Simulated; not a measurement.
# OCu, r2SCAN with spin-orbit coupling: a self-consistent calculation at fixed positions

Program: an electronic-structure code (development build), plane waves with its own PAW datasets. The cell is a known structure type with other elements put in, at an estimated volume. It was generated, and needn't be a real material.

## Input

Lengths are in Å, energies in eV and positions fractional. Keys for the starting density, mixing and convergence are left out.

```yaml
crystal:
  lattice:
    - [0.0, 2.051474, 2.051474]
    - [2.051474, 0.0, 2.051474]
    - [2.051474, 2.051474, 0.0]
  atoms:
    - { symbol: O, position: [0.5, 0.5, 0.5] }
    - { symbol: Cu, position: [0.0, 0.0, 0.0], spin: 1, spin_axis: [0.0, 0.70711, 0.70711] }
kpoints:
  mp_grid: { grid: [7, 7, 7], shift: [0.0, 0.0, 0.0] }
magnetization:
  noncollinear: true
  spin_orbit: true
scf:
  occupations: { method: fermi_dirac }
hamiltonian:
  pseudopotentials: { kind: paw_fr }
  xc: r2scan
basis:
  ecutwfc: 500
```

## Result

- Free energy: -7196.6363 eV per cell, -3598.3181 eV per atom (its zero depends on the PAW datasets)
- Energy extrapolated to zero smearing: -7196.6197 eV per cell
- Valence electrons: 25
- k-points at the start of the run: 64
- Spin: spinor wavefunctions
- Total spin moment of the cell: about (0.0, 0.5, 0.5) μB

Electrons near each atom are the smooth valence density's integral over a sphere (radii in Å: O 0.95, Cu 1.40). The spheres may overlap, only waves up to 11 Å⁻¹ are summed, and the values aren't ionic charges. The spin moments are the program's own, under a smooth weight round each atom that overlaps its neighbours', so an atom can show some of a neighbour's spin and they needn't add up to the total.

| Atom | Electrons | Spin moment (x, y, z), μB |
|---|---|---|
| O 1 | 5.71 | 0.00, 0.23, 0.23 |
| Cu 2 | 19.02 | 0.00, 0.38, 0.38 |

Long-wave Fourier components of the smooth valence density, as its integral over the cell times exp(-iG·r), in electrons:

| h k l | d, Å | Re | Im |
|---|---|---|---|
| 0 0 1 | 2.369 | 9.14 | 0.00 |
| 0 1 0 | 2.369 | 9.14 | 0.00 |
| 1 0 0 | 2.369 | 9.14 | 0.00 |
| 1 1 1 | 2.369 | 9.14 | 0.00 |
| 0 1 1 | 2.051 | 14.8 | 0.00 |
| 1 0 1 | 2.051 | 14.8 | 0.00 |
| 1 1 0 | 2.051 | 14.8 | 0.00 |
| 0 1 -1 | 1.451 | 9.97 | 0.00 |
| 1 0 -1 | 1.451 | 9.97 | 0.00 |
| 1 1 2 | 1.451 | 9.97 | 0.00 |
| 1 2 1 | 1.451 | 9.97 | 0.00 |
| 1 -1 0 | 1.451 | 9.97 | 0.00 |
| 2 1 1 | 1.451 | 9.97 | 0.00 |
| 0 1 2 | 1.237 | 5.56 | 0.00 |

This state isn't known to be the ground state.
